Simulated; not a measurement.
# Cu2F4, PBE: a self-consistent calculation at fixed positions

Program: an electronic-structure code (development build), plane waves with its own PAW datasets. The cell is strained, with displaced atoms. It was generated, and needn't be a real material.

## Input

Lengths are in Å, energies in eV and positions fractional. Keys for the starting density, mixing and convergence are left out.

```yaml
crystal:
  lattice:
    - [3.496636, -0.087846, 0.097316]
    - [-0.121296, 4.418153, 0.153029]
    - [0.704102, 0.139463, 4.634469]
  atoms:
    - { symbol: Cu, position: [0.983591, 0.982134, 0.012885] }
    - { symbol: Cu, position: [0.407202, 0.507703, 0.467272] }
    - { symbol: F, position: [0.936372, 0.330268, 0.33557] }
    - { symbol: F, position: [0.586343, 0.781368, 0.217014] }
    - { symbol: F, position: [0.00204, 0.711755, 0.715233] }
    - { symbol: F, position: [0.456058, 0.148827, 0.783279] }
kpoints:
  mp_grid: { grid: [5, 4, 4], shift: [0.0, 0.0, 0.0] }
magnetization:
  spin_polarized: false
scf:
  occupations: { method: fermi_dirac }
  lower_state_search: "off"
hamiltonian:
  pseudopotentials: { kind: paw }
  xc: pbe
basis:
  ecutwfc: 420
```

## Result

- Free energy: -16480.1135 eV per cell, -2746.6856 eV per atom (its zero depends on the PAW datasets)
- Energy extrapolated to zero smearing: -16480.0655 eV per cell
- Valence electrons: 66
- k-points at the start of the run: 42
- Spin: not polarised

Electrons near each atom are the smooth valence density's integral over a sphere (radii in Å: Cu 1.40, F 0.96). The spheres may overlap, only waves up to 11 Å⁻¹ are summed, and the values aren't ionic charges.

| Atom | Electrons |
|---|---|
| Cu 1 | 19.25 |
| Cu 2 | 19.41 |
| F 3 | 6.68 |
| F 4 | 6.91 |
| F 5 | 6.69 |
| F 6 | 6.68 |

Long-wave Fourier components of the smooth valence density, as its integral over the cell times exp(-iG·r), in electrons:

| h k l | d, Å | Re | Im |
|---|---|---|---|
| 0 0 1 | 4.604 | -1.71 | -3.88 |
| 0 1 0 | 4.406 | 0.34 | 4.30 |
| 1 0 0 | 3.437 | 3.04 | -3.19 |
| 0 1 1 | 3.301 | 32.6 | 7.64 |
| 0 1 -1 | 3.077 | 30.6 | -2.56 |
| 1 0 1 | 3.029 | 24.9 | 10.2 |
| 1 -1 0 | 2.797 | 19.7 | 6.29 |
| 1 1 0 | 2.631 | 15.9 | 9.06 |
| 1 0 -1 | 2.543 | 14.7 | 6.22 |
| 1 -1 1 | 2.507 | 22.6 | -12.8 |
| 1 1 1 | 2.485 | -12.8 | -6.93 |
| 0 0 2 | 2.302 | 9.33 | 5.10 |
| 1 -1 -1 | 2.289 | -11.9 | -3.67 |
| 0 2 0 | 2.203 | 12.6 | 0.73 |

This state isn't known to be the ground state.
